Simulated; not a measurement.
# Na6P2S8, PBE: a self-consistent calculation at fixed positions

Program: an electronic-structure code (development build), plane waves with its own PAW datasets. The cell matches entry 7229732 of the Crystallography Open Database, at 1.018 times its volume per atom.

## Input

Lengths are in Å, energies in eV and positions fractional. Keys for the starting density, mixing and convergence are left out.

```yaml
crystal:
  lattice:
    - [6.999747, 0.0, 0.0]
    - [0.0, 6.999747, 0.0]
    - [0.0, 0.0, 7.124981]
  atoms:
    - { symbol: Na, position: [0.0, 0.5, 0.4281] }
    - { symbol: Na, position: [0.5, 0.0, 0.5719] }
    - { symbol: Na, position: [0.5, 0.0, 0.0719] }
    - { symbol: Na, position: [0.0, 0.5, 0.9281] }
    - { symbol: Na, position: [0.0, 0.0, 0.0] }
    - { symbol: Na, position: [0.5, 0.5, 0.5] }
    - { symbol: P, position: [0.0, 0.0, 0.5] }
    - { symbol: P, position: [0.5, 0.5, 0.0] }
    - { symbol: S, position: [0.31409, 0.34547, 0.16605] }
    - { symbol: S, position: [0.34547, 0.68591, 0.83395] }
    - { symbol: S, position: [0.68591, 0.65453, 0.16605] }
    - { symbol: S, position: [0.65453, 0.31409, 0.83395] }
    - { symbol: S, position: [0.81409, 0.15453, 0.33395] }
    - { symbol: S, position: [0.84547, 0.81409, 0.66605] }
    - { symbol: S, position: [0.18591, 0.84547, 0.33395] }
    - { symbol: S, position: [0.15453, 0.18591, 0.66605] }
kpoints:
  mp_grid: { grid: [3, 3, 3], shift: [0.0, 0.0, 0.0] }
magnetization:
  spin_polarized: false
scf:
  occupations: { method: fermi_dirac }
  lower_state_search: "off"
hamiltonian:
  pseudopotentials: { kind: paw }
  xc: pbe
basis:
  ecutwfc: 420
```

## Result

- Free energy: -17660.5962 eV per cell, -1103.7873 eV per atom (its zero depends on the PAW datasets)
- Energy extrapolated to zero smearing: -17660.5962 eV per cell
- Valence electrons: 112
- k-points at the start of the run: 6
- Spin: not polarised

Electrons near each atom are the smooth valence density's integral over a sphere (radii in Å: Na 1.40, P 1.39, S 1.32). The spheres may overlap, only waves up to 11 Å⁻¹ are summed, and the values aren't ionic charges.

| Atom | Electrons |
|---|---|
| Na 1 | 8.25 |
| Na 2 | 8.25 |
| Na 3 | 8.25 |
| Na 4 | 8.25 |
| Na 5 | 8.21 |
| Na 6 | 8.21 |
| P 7 | 5.49 |
| P 8 | 5.49 |
| S 9 | 5.45 |
| S 10 | 5.45 |
| S 11 | 5.45 |
| S 12 | 5.45 |
| S 13 | 5.45 |
| S 14 | 5.45 |
| S 15 | 5.45 |
| S 16 | 5.45 |

Long-wave Fourier components of the smooth valence density, as its integral over the cell times exp(-iG·r), in electrons:

| h k l | d, Å | Re | Im |
|---|---|---|---|
| 0 1 1 | 4.993 | 0.21 | 0.00 |
| 0 1 -1 | 4.993 | 0.21 | 0.00 |
| 1 0 1 | 4.993 | 0.21 | 0.00 |
| 1 0 -1 | 4.993 | 0.21 | 0.00 |
| 1 1 0 | 4.950 | -1.02 | 0.00 |
| 1 -1 0 | 4.950 | -1.02 | 0.00 |
| 0 0 2 | 3.562 | 22.7 | 0.00 |
| 0 2 0 | 3.500 | 32.5 | 0.00 |
| 2 0 0 | 3.500 | 32.5 | 0.00 |
| 0 1 2 | 3.175 | 0.00 | -19.7 |
| 0 1 -2 | 3.175 | 0.00 | 19.7 |
| 1 0 2 | 3.175 | 0.00 | 19.7 |
| 1 0 -2 | 3.175 | 0.00 | -19.7 |
| 0 2 1 | 3.141 | 0.00 | -3.33 |

This state isn't known to be the ground state.
